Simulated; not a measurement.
# CuCrS2, PBE: a self-consistent calculation at fixed positions

Program: an electronic-structure code (development build), plane waves with its own PAW datasets. The cell matches entry 9012113 of the Crystallography Open Database, at 1.035 times its volume per atom.

## Input

Lengths are in Å, energies in eV and positions fractional. Keys for the starting density, mixing and convergence are left out.

```yaml
crystal:
  lattice:
    - [1.76079755, 1.01660111, 6.30464864]
    - [-1.76079755, 1.01660111, 6.30464864]
    - [0.0, -2.03319211, 6.30464864]
  atoms:
    - { symbol: Cu, position: [0.1481, 0.1481, 0.1481], spin: 4.76, spin_axis: [1.0, 0.0, 0.0] }
    - { symbol: Cr, position: [0.0, 0.0, 0.0], spin: 0.05, spin_axis: [-0.5, 0.86602, 0.0] }
    - { symbol: S, position: [0.2657, 0.2657, 0.2657], spin: 0.6, spin_axis: [1.0, 0.0, 0.0] }
    - { symbol: S, position: [0.7425, 0.7425, 0.7425], spin: 0.6, spin_axis: [1.0, 0.0, 0.0] }
kpoints:
  mp_grid: { grid: [6, 6, 6], shift: [0.5, 0.5, 0.5] }
magnetization:
  noncollinear: true
  spin_orbit: false
scf:
  occupations: { method: fermi_dirac }
hamiltonian:
  pseudopotentials: { kind: paw }
  xc: pbe
basis:
  ecutwfc: 420
```

## Result

- Free energy: -11809.0973 eV per cell, -2952.2743 eV per atom (its zero depends on the PAW datasets)
- Valence electrons: 45
- Spin: spinor wavefunctions
- Total spin moment of the cell: about (2.6, 1.4, 0.0) μB

Electrons near each atom are the smooth valence density's integral over a sphere (radii in Å: Cu 1.40, Cr 1.40, S 1.32). The spheres may overlap, only waves up to 11 Å⁻¹ are summed, and the values aren't ionic charges. The spin moments are the program's own, under a smooth weight round each atom that overlaps its neighbours', so an atom can show some of a neighbour's spin and they needn't add up to the total.

| Atom | Electrons | Spin moment (x, y, z), μB |
|---|---|---|
| Cu 1 | 18.54 | 0.01, 0.01, 0.00 |
| Cr 2 | 13.34 | 2.30, 1.27, 0.00 |
| S 3 | 5.47 | 0.01, 0.01, 0.00 |
| S 4 | 5.47 | 0.03, 0.02, 0.00 |

Long-wave Fourier components of the smooth valence density, as its integral over the cell times exp(-iG·r), in electrons:

| h k l | d, Å | Re | Im |
|---|---|---|---|
| 1 1 1 | 6.305 | -1.94 | -6.21 |
| 2 2 2 | 3.152 | 15.9 | 10.4 |
| 0 0 1 | 3.011 | 17.7 | -11.7 |
| 0 1 0 | 3.011 | 17.7 | -11.7 |
| 1 0 0 | 3.011 | 17.7 | -11.7 |
| 0 1 1 | 2.903 | 0.15 | -13.5 |
| 1 0 1 | 2.903 | 0.15 | -13.5 |
| 1 1 0 | 2.903 | 0.15 | -13.5 |
| 1 1 2 | 2.563 | 0.68 | 7.00 |
| 1 2 1 | 2.563 | 0.68 | 7.00 |
| 2 1 1 | 2.563 | 0.68 | 7.00 |
| 1 2 2 | 2.374 | 5.94 | 13.0 |
| 2 1 2 | 2.374 | 5.94 | 13.0 |
| 2 2 1 | 2.374 | 5.94 | 13.0 |

This state isn't known to be the ground state.
